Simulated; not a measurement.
# O6Ba2MoCo, PBE: a self-consistent calculation at fixed positions

Program: an electronic-structure code (development build), plane waves with its own PAW datasets. The cell is strained, with displaced atoms. It was generated, and needn't be a real material.

## Input

Lengths are in Å, energies in eV and positions fractional. Keys for the starting density, mixing and convergence are left out.

```yaml
crystal:
  lattice:
    - [0.073049, 4.00677, 4.151389]
    - [4.181319, 0.018962, 4.205476]
    - [4.217861, 4.097399, -0.017579]
  atoms:
    - { symbol: O, position: [0.708218, 0.233265, 0.24295] }
    - { symbol: O, position: [0.22333, 0.720388, 0.264535] }
    - { symbol: O, position: [0.257757, 0.755033, 0.767116] }
    - { symbol: O, position: [0.71268, 0.268183, 0.750659] }
    - { symbol: O, position: [0.264057, 0.281274, 0.690143] }
    - { symbol: O, position: [0.755661, 0.75899, 0.1707] }
    - { symbol: Ba, position: [0.196746, 0.300725, 0.275059] }
    - { symbol: Ba, position: [0.697324, 0.724491, 0.792952] }
    - { symbol: Mo, position: [0.497209, 0.488061, 0.552686] }
    - { symbol: Co, position: [0.015855, 0.983269, 0.021571] }
kpoints:
  mp_grid: { grid: [4, 4, 4], shift: [0.5, 0.5, 0.5] }
magnetization:
  spin_polarized: false
scf:
  occupations: { method: fermi_dirac, width: 0.0338 }
  lower_state_search: "off"
hamiltonian:
  pseudopotentials: { kind: paw }
  xc: pbe
basis:
  ecutwfc: 420
```

## Result

- Free energy: -25389.0835 eV per cell, -2538.9083 eV per atom (its zero depends on the PAW datasets)
- Energy extrapolated to zero smearing: -25389.0709 eV per cell
- Valence electrons: 87
- k-points at the start of the run: 32
- Spin: not polarised

Electrons near each atom are the smooth valence density's integral over a sphere (radii in Å: O 0.95, Ba 1.40, Mo 1.40, Co 1.39). The spheres may overlap, only waves up to 11 Å⁻¹ are summed, and the values aren't ionic charges.

| Atom | Electrons |
|---|---|
| O 1 | 5.56 |
| O 2 | 5.64 |
| O 3 | 5.66 |
| O 4 | 5.84 |
| O 5 | 5.65 |
| O 6 | 5.57 |
| Ba 7 | 7.45 |
| Ba 8 | 7.46 |
| Mo 9 | 13.52 |
| Co 10 | 16.89 |

Long-wave Fourier components of the smooth valence density, as its integral over the cell times exp(-iG·r), in electrons:

| h k l | d, Å | Re | Im |
|---|---|---|---|
| 0 0 1 | 4.825 | 6.31 | 1.29 |
| 1 1 1 | 4.796 | 9.00 | 0.59 |
| 0 1 0 | 4.766 | -0.42 | 1.20 |
| 1 0 0 | 4.684 | 1.89 | -1.88 |
| 1 1 0 | 4.187 | 23.4 | 4.16 |
| 0 1 1 | 4.162 | 23.0 | 3.21 |
| 1 0 1 | 4.041 | 21.8 | -4.54 |
| 1 2 1 | 2.965 | 17.5 | -2.14 |
| 1 1 2 | 2.939 | 14.3 | -4.87 |
| 1 0 -1 | 2.938 | 16.9 | 11.7 |
| 0 1 -1 | 2.933 | 17.7 | 11.4 |
| 2 1 1 | 2.882 | 15.9 | -5.37 |
| 1 -1 0 | 2.861 | 16.3 | -1.96 |
| 1 1 -1 | 2.527 | 2.27 | -2.38 |

This state isn't known to be the ground state.
